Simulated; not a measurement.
# Cs4Si2P3, PBE: a self-consistent calculation at fixed positions

Program: an electronic-structure code (development build), plane waves with its own PAW datasets. The cell is a crystal's, with a point defect. It was generated, and needn't be a real material.

## Input

Lengths are in Å, energies in eV and positions fractional. Keys for the starting density, mixing and convergence are left out.

```yaml
crystal:
  lattice:
    - [-0.056351, 0.033051, 6.146464]
    - [7.15237, -3.566859, 2.989089]
    - [7.34214, 3.819446, -3.117571]
  atoms:
    - { symbol: Cs, position: [0.330927, 0.014359, 0.692477] }
    - { symbol: Cs, position: [0.652895, 0.991181, 0.305434] }
    - { symbol: Cs, position: [0.154589, 0.686891, 0.003281] }
    - { symbol: Cs, position: [0.823673, 0.303519, 0.985899] }
    - { symbol: Si, position: [0.242973, 0.508625, 0.496465] }
    - { symbol: Si, position: [0.751581, 0.511479, 0.496342] }
    - { symbol: P, position: [0.350263, 0.745449, 0.436159] }
    - { symbol: P, position: [0.661816, 0.253038, 0.573444] }
    - { symbol: P, position: [0.164116, 0.426722, 0.74445] }
kpoints:
  mp_grid: { grid: [4, 3, 3], shift: [0.0, 0.5, 0.0] }
magnetization:
  spin_polarized: false
scf:
  occupations: { method: fermi_dirac, width: 0.0795 }
  lower_state_search: "off"
hamiltonian:
  pseudopotentials: { kind: paw }
  xc: pbe
basis:
  ecutwfc: 420
```

## Result

- Free energy: -26224.0524 eV per cell, -2913.7836 eV per atom (its zero depends on the PAW datasets)
- Energy extrapolated to zero smearing: -26224.0123 eV per cell
- Valence electrons: 59
- k-points at the start of the run: 19
- Spin: not polarised

Electrons near each atom are the smooth valence density's integral over a sphere (radii in Å: Cs 1.40, Si 1.40, P 1.39). The spheres may overlap, only waves up to 11 Å⁻¹ are summed, and the values aren't ionic charges.

| Atom | Electrons |
|---|---|
| Cs 1 | 6.70 |
| Cs 2 | 6.70 |
| Cs 3 | 6.69 |
| Cs 4 | 6.70 |
| Si 5 | 3.42 |
| Si 6 | 3.41 |
| P 7 | 4.59 |
| P 8 | 4.49 |
| P 9 | 4.57 |

Long-wave Fourier components of the smooth valence density, as its integral over the cell times exp(-iG·r), in electrons:

| h k l | d, Å | Re | Im |
|---|---|---|---|
| 0 1 1 | 7.243 | 4.11 | -4.46 |
| 0 0 1 | 6.698 | -5.17 | 4.71 |
| 0 1 0 | 6.508 | -1.36 | -1.88 |
| 1 0 -1 | 5.695 | 2.37 | -2.14 |
| 1 1 0 | 5.620 | 3.45 | 2.50 |
| 1 0 0 | 4.758 | -2.16 | -2.77 |
| 1 1 -1 | 4.706 | -1.19 | 3.08 |
| 0 1 2 | 4.114 | -15.9 | 1.35 |
| 1 0 -2 | 4.014 | 7.37 | 2.72 |
| 1 1 1 | 3.993 | 7.87 | -0.86 |
| 0 2 1 | 3.982 | -10.1 | 1.26 |
| 1 -1 -1 | 3.961 | -8.92 | -0.33 |
| 1 2 0 | 3.882 | -8.08 | -1.62 |
| 1 -1 -2 | 3.831 | -0.99 | -2.01 |

This state isn't known to be the ground state.
